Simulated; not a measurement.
# ZrS, a composed functional: a self-consistent calculation at fixed positions

Program: an electronic-structure code (development build), plane waves with its own PAW datasets. The cell is a known structure type with other elements put in, at an estimated volume. It was generated, and needn't be a real material.

## Input

Lengths are in Å, energies in eV and positions fractional. Keys for the starting density, mixing and convergence are left out.

```yaml
crystal:
  lattice:
    - [0.0, 2.512684, 2.512684]
    - [2.512684, 0.0, 2.512684]
    - [2.512684, 2.512684, 0.0]
  atoms:
    - { symbol: Zr, position: [0.5, 0.5, 0.5] }
    - { symbol: S, position: [0.0, 0.0, 0.0] }
kpoints:
  mp_grid: { grid: [6, 6, 6], shift: [0.0, 0.0, 0.0] }
magnetization:
  spin_polarized: false
scf:
  occupations: { method: fermi_dirac }
  lower_state_search: "off"
hamiltonian:
  pseudopotentials: { kind: paw }
  xc: { exchange: { slater: 0.21, rpbe: 0.79 }, correlation: pbe }
basis:
  ecutwfc: 420
```

## Result

- Free energy: -5054.5807 eV per cell, -2527.2904 eV per atom (its zero depends on the PAW datasets)
- Energy extrapolated to zero smearing: -5054.5570 eV per cell
- Valence electrons: 18
- k-points at the start of the run: 16
- Spin: not polarised

Electrons near each atom are the smooth valence density's integral over a sphere (radii in Å: Zr 1.40, S 1.32). The spheres may overlap, only waves up to 11 Å⁻¹ are summed, and the values aren't ionic charges.

| Atom | Electrons |
|---|---|
| Zr 1 | 10.40 |
| S 2 | 5.86 |

Long-wave Fourier components of the smooth valence density, as its integral over the cell times exp(-iG·r), in electrons:

| h k l | d, Å | Re | Im |
|---|---|---|---|
| 0 0 1 | 2.901 | -3.23 | 0.00 |
| 0 1 0 | 2.901 | -3.23 | 0.00 |
| 1 0 0 | 2.901 | -3.23 | 0.00 |
| 1 1 1 | 2.901 | -3.23 | 0.00 |
| 0 1 1 | 2.513 | 6.49 | 0.00 |
| 1 0 1 | 2.513 | 6.49 | 0.00 |
| 1 1 0 | 2.513 | 6.49 | 0.00 |
| 0 1 -1 | 1.777 | 2.80 | 0.00 |
| 1 0 -1 | 1.777 | 2.80 | 0.00 |
| 1 1 2 | 1.777 | 2.80 | 0.00 |
| 1 2 1 | 1.777 | 2.80 | 0.00 |
| 1 -1 0 | 1.777 | 2.80 | 0.00 |
| 2 1 1 | 1.777 | 2.80 | 0.00 |
| 0 1 2 | 1.515 | -1.50 | 0.00 |

This state isn't known to be the ground state.
